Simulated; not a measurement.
# N2Pr2, r2SCAN0: a self-consistent calculation at fixed positions

Program: an electronic-structure code (development build), plane waves with its own PAW datasets. The cell is a known structure type with other elements put in, at an estimated volume. It was generated, and needn't be a real material.

## Input

Lengths are in Å, energies in eV and positions fractional. Keys for the starting density, mixing and convergence are left out.

```yaml
crystal:
  lattice:
    - [2.2511, 3.899019, 0.0]
    - [-2.2511, 3.899019, 0.0]
    - [0.0, 0.0, 4.825376]
  atoms:
    - { symbol: "N", position: [0.0, 0.0, 0.0] }
    - { symbol: "N", position: [0.0, 0.0, 0.5] }
    - { symbol: Pr, position: [0.3333, 0.3334, 0.25] }
    - { symbol: Pr, position: [0.6666, 0.6667, 0.75] }
kpoints:
  mp_grid: { grid: [3, 3, 2], shift: [0, 0, 0] }
magnetization:
  spin_polarized: false
scf:
  occupations: { method: fermi_dirac }
hamiltonian:
  pseudopotentials: { kind: paw }
  xc: r2scan0
basis:
  ecutwfc: 500
```

## Result

The hybrid ran on the mesh above. Its free energy and density were then corrected to a 5×5×4 mesh, by adding the change that an r2SCAN run showed between the two meshes.

- Free energy: -14659.9345 eV per cell, -3664.9836 eV per atom (its zero depends on the PAW datasets)
- Valence electrons: 36
- k-points at the start of the run: 8
- Spin: not polarised

Electrons near each atom are the smooth valence density's integral over a sphere (radii in Å: N 1.02, Pr 1.40). The spheres may overlap, only waves up to 11 Å⁻¹ are summed, and the values aren't ionic charges.

| Atom | Electrons |
|---|---|
| N 1 | 4.47 |
| N 2 | 4.47 |
| Pr 3 | 10.26 |
| Pr 4 | 10.26 |

Long-wave Fourier components of the smooth valence density, as the integral over the cell of the density times exp(-iG·r), in electrons:

| h k l | d, Å | Re | Im |
|---|---|---|---|
| 1 0 0 | 3.899 | 0.75 | 0.00 |
| 0 1 0 | 3.899 | 0.75 | 0.00 |
| 1 1 0 | 3.899 | 0.77 | 0.00 |
| 0 1 1 | 3.033 | -9.74 | 0.02 |
| 0 1 -1 | 3.033 | 9.74 | -0.02 |
| 1 0 1 | 3.033 | -9.74 | -0.02 |
| 1 0 -1 | 3.033 | 9.74 | 0.02 |
| 1 1 1 | 3.033 | 9.71 | 0.00 |
| 1 1 -1 | 3.033 | -9.71 | 0.00 |
| 0 0 2 | 2.413 | -2.31 | 0.00 |
| 1 -1 0 | 2.251 | 11.3 | -0.01 |
| 2 1 0 | 2.251 | 11.3 | 0.00 |
| 1 2 0 | 2.251 | 11.3 | 0.00 |
| 0 1 2 | 2.052 | 6.82 | 0.04 |

A later search on this cell and these settings reached a state 97 meV per atom lower, so the state above isn't the ground state. Spin polarisation was switched off, and a magnetic state may lie much lower.
